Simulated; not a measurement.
# O8P2H4Rb2, r2SCAN: a self-consistent calculation at fixed positions

Program: an electronic-structure code (development build), plane waves with its own PAW datasets. The cell is disordered. It was generated, and needn't be a real material.

## Input

Lengths are in Å, energies in eV and positions fractional. Keys for the starting density, mixing and convergence are left out.

```yaml
crystal:
  lattice:
    - [6.763783, 1.034234, 0.238027]
    - [-0.615839, 6.839691, 0.844982]
    - [-0.25918, 0.109049, 4.905106]
  atoms:
    - { symbol: O, position: [0.602221, 0.187125, 0.959786] }
    - { symbol: O, position: [0.805333, 0.688459, 0.389322] }
    - { symbol: O, position: [0.260063, 0.522055, 0.044528] }
    - { symbol: O, position: [0.708273, 0.514039, 0.690974] }
    - { symbol: P, position: [0.448907, 0.359481, 0.591805] }
    - { symbol: P, position: [0.910924, 0.612142, 0.991766] }
    - { symbol: H, position: [0.979628, 0.862885, 0.184842] }
    - { symbol: H, position: [0.876373, 0.906724, 0.449485] }
    - { symbol: H, position: [0.125564, 0.789927, 0.941421] }
    - { symbol: H, position: [0.150239, 0.611784, 0.738801] }
    - { symbol: Rb, position: [0.023414, 0.185585, 0.784063] }
    - { symbol: Rb, position: [0.379208, 0.835534, 0.369461] }
    - { symbol: O, position: [0.613163, 0.928214, 0.854548] }
    - { symbol: O, position: [0.510888, 0.607829, 0.921318] }
    - { symbol: O, position: [0.26039, 0.268735, 0.270158] }
    - { symbol: O, position: [0.706338, 0.294266, 0.3318] }
kpoints:
  mp_grid: { grid: [3, 3, 4], shift: [0.5, 0.0, 0.0] }
magnetization:
  spin_polarized: false
scf:
  occupations: { method: cold, width: 0.0293 }
  lower_state_search: "off"
hamiltonian:
  pseudopotentials: { kind: paw }
  xc: r2scan
basis:
  ecutwfc: 500
```

## Result

- Free energy: -12653.7760 eV per cell, -790.8610 eV per atom (its zero depends on the PAW datasets)
- Energy extrapolated to zero smearing: -12653.7762 eV per cell
- Valence electrons: 80
- k-points at the start of the run: 19
- Spin: not polarised

Electrons near each atom are the smooth valence density's integral over a sphere (radii in Å: O 0.95, P 1.39, H 0.66, Rb 1.40). The spheres may overlap, only waves up to 11 Å⁻¹ are summed, and the values aren't ionic charges.

| Atom | Electrons |
|---|---|
| O 1 | 5.24 |
| O 2 | 5.30 |
| O 3 | 5.28 |
| O 4 | 5.33 |
| P 5 | 3.80 |
| P 6 | 3.78 |
| H 7 | 0.49 |
| H 8 | 0.41 |
| H 9 | 0.51 |
| H 10 | 0.48 |
| Rb 11 | 7.47 |
| Rb 12 | 7.47 |
| O 13 | 5.25 |
| O 14 | 5.26 |
| O 15 | 5.35 |
| O 16 | 5.28 |

Long-wave Fourier components of the smooth valence density, as the integral over the cell of the density times exp(-iG·r), in electrons:

| h k l | d, Å | Re | Im |
|---|---|---|---|
| 1 0 0 | 6.830 | -12.3 | 6.58 |
| 0 1 0 | 6.826 | -10.5 | -2.23 |
| 1 1 0 | 5.003 | -0.92 | -2.78 |
| 0 0 1 | 4.857 | 6.73 | 1.51 |
| 1 -1 0 | 4.671 | 2.73 | 1.29 |
| 0 1 1 | 4.271 | -0.69 | -1.02 |
| 1 0 -1 | 4.004 | 5.08 | -3.01 |
| 1 0 1 | 3.914 | -10.5 | -3.33 |
| 0 1 -1 | 3.704 | -1.90 | -1.10 |
| 1 1 1 | 3.657 | 6.89 | 12.7 |
| 1 -1 -1 | 3.587 | 2.85 | 7.41 |
| 2 0 0 | 3.415 | -6.43 | -4.47 |
| 0 2 0 | 3.413 | -8.53 | -4.22 |
| 1 1 -1 | 3.335 | -4.13 | 6.32 |

This state isn't known to be the ground state.
